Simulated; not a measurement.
# O2AgCu, a composed functional: a self-consistent calculation at fixed positions

Program: an electronic-structure code (development build), plane waves with its own PAW datasets. The cell matches entry 1509289 of the Crystallography Open Database, at 1.048 times its volume per atom.

## Input

Lengths are in Å, energies in eV and positions fractional. Keys for the starting density, mixing and convergence are left out.

```yaml
crystal:
  lattice:
    - [3.08524468, 1.42633407, 0.0]
    - [3.08524468, -1.42633407, 0.0]
    - [1.8418539, 0.0, -5.6730193]
  atoms:
    - { symbol: O, position: [0.1457, 0.1457, 0.301] }
    - { symbol: O, position: [0.8543, 0.8543, 0.699] }
    - { symbol: Ag, position: [0.0, 0.0, 0.0] }
    - { symbol: Cu, position: [0.5, 0.5, 0.5] }
kpoints:
  mp_grid: { grid: [7, 7, 3], shift: [0.5, 0.5, 0.5] }
magnetization:
  spin_polarized: false
scf:
  occupations: { method: fermi_dirac, width: 0.0729 }
  lower_state_search: "off"
hamiltonian:
  pseudopotentials: { kind: paw }
  xc: { exchange: { b88: 0.79, pbe: 0.21 }, correlation: pbe }
basis:
  ecutwfc: 420
```

## Result

- Free energy: -15370.0999 eV per cell, -3842.5250 eV per atom (its zero depends on the PAW datasets)
- Energy extrapolated to zero smearing: -15370.0898 eV per cell
- Valence electrons: 50
- k-points at the start of the run: 44
- Spin: not polarised

Electrons near each atom are the smooth valence density's integral over a sphere (radii in Å: O 0.95, Ag 1.40, Cu 1.40). The spheres may overlap, only waves up to 11 Å⁻¹ are summed, and the values aren't ionic charges.

| Atom | Electrons |
|---|---|
| O 1 | 5.57 |
| O 2 | 5.57 |
| Ag 3 | 17.91 |
| Cu 4 | 19.31 |

Long-wave Fourier components of the smooth valence density, as its integral over the cell times exp(-iG·r), in electrons:

| h k l | d, Å | Re | Im |
|---|---|---|---|
| 0 0 1 | 5.673 | -4.12 | 0.00 |
| 1 1 1 | 3.014 | -9.09 | 0.00 |
| 1 1 0 | 2.934 | 24.4 | 0.00 |
| 0 0 2 | 2.837 | 19.3 | 0.00 |
| 0 1 0 | 2.566 | 2.52 | 0.00 |
| 1 0 0 | 2.566 | 2.52 | 0.00 |
| 0 1 1 | 2.466 | 16.6 | 0.00 |
| 1 0 1 | 2.466 | 16.6 | 0.00 |
| 1 1 2 | 2.453 | 29.6 | 0.00 |
| 1 1 -1 | 2.329 | 4.61 | 0.00 |
| 0 1 -1 | 2.228 | 25.8 | 0.00 |
| 1 0 -1 | 2.228 | 25.8 | 0.00 |
| 0 1 2 | 2.045 | -2.94 | 0.00 |
| 1 0 2 | 2.045 | -2.94 | 0.00 |

This state isn't known to be the ground state.
